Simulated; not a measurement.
# I6Tl2Pb2, r2SCAN: a self-consistent calculation at fixed positions

Program: an electronic-structure code (development build), plane waves with its own PAW datasets. The cell is strained, with displaced atoms. It was generated, and needn't be a real material.

## Input

Lengths are in Å, energies in eV and positions fractional. Keys for the starting density, mixing and convergence are left out.

```yaml
crystal:
  lattice:
    - [4.668289, 0.156032, -0.111914]
    - [2.083059, -7.297961, -0.167603]
    - [0.28691, -0.177869, -11.561574]
  atoms:
    - { symbol: I, position: [0.993316, 0.147679, 0.74116] }
    - { symbol: I, position: [0.083671, 0.884431, 0.229583] }
    - { symbol: Tl, position: [0.301274, 0.483728, 0.778544] }
    - { symbol: Tl, position: [0.735533, 0.528223, 0.241904] }
    - { symbol: I, position: [0.624117, 0.724176, 0.933341] }
    - { symbol: I, position: [0.321179, 0.310786, 0.451557] }
    - { symbol: I, position: [0.422799, 0.335412, 0.038914] }
    - { symbol: I, position: [0.61835, 0.708689, 0.557999] }
    - { symbol: Pb, position: [0.03749, 0.985495, 0.982876] }
    - { symbol: Pb, position: [0.130168, 0.97428, 0.490283] }
kpoints:
  mp_grid: { grid: [4, 3, 2], shift: [0.0, 0.0, 0.0] }
magnetization:
  spin_polarized: false
scf:
  occupations: { method: fermi_dirac }
  lower_state_search: "off"
hamiltonian:
  pseudopotentials: { kind: paw }
  xc: r2scan
basis:
  ecutwfc: 500
```

## Result

- Free energy: -91933.2874 eV per cell, -9193.3287 eV per atom (its zero depends on the PAW datasets)
- Energy extrapolated to zero smearing: -91933.2874 eV per cell
- Valence electrons: 156
- k-points at the start of the run: 14
- Spin: not polarised

Electrons near each atom are the smooth valence density's integral over a sphere (radii in Å: I 1.40, Tl 1.40, Pb 1.40). The spheres may overlap, only waves up to 11 Å⁻¹ are summed, and the values aren't ionic charges.

| Atom | Electrons |
|---|---|
| I 1 | 15.13 |
| I 2 | 15.14 |
| Tl 3 | 11.17 |
| Tl 4 | 11.13 |
| I 5 | 15.13 |
| I 6 | 15.11 |
| I 7 | 15.11 |
| I 8 | 15.14 |
| Pb 9 | 11.89 |
| Pb 10 | 11.93 |

Long-wave Fourier components of the smooth valence density, as the integral over the cell of the density times exp(-iG·r), in electrons:

| h k l | d, Å | Re | Im |
|---|---|---|---|
| 0 0 1 | 11.547 | 3.83 | 4.15 |
| 0 1 0 | 7.361 | 2.39 | 4.26 |
| 0 1 1 | 6.302 | 4.14 | 1.38 |
| 0 1 -1 | 6.116 | -8.49 | 2.08 |
| 0 0 2 | 5.773 | 18.7 | 3.71 |
| 0 1 2 | 4.617 | 8.24 | 0.55 |
| 1 0 0 | 4.529 | 0.94 | -15.3 |
| 0 1 -2 | 4.472 | 4.60 | 3.21 |
| 1 1 0 | 4.354 | 18.1 | -14.6 |
| 1 0 1 | 4.273 | -3.53 | 5.98 |
| 1 0 -1 | 4.162 | -1.13 | 10.4 |
| 1 1 1 | 4.153 | 19.5 | 7.16 |
| 1 1 -1 | 4.000 | 2.24 | 14.3 |
| 0 0 3 | 3.849 | -8.86 | 6.14 |

This state isn't known to be the ground state.
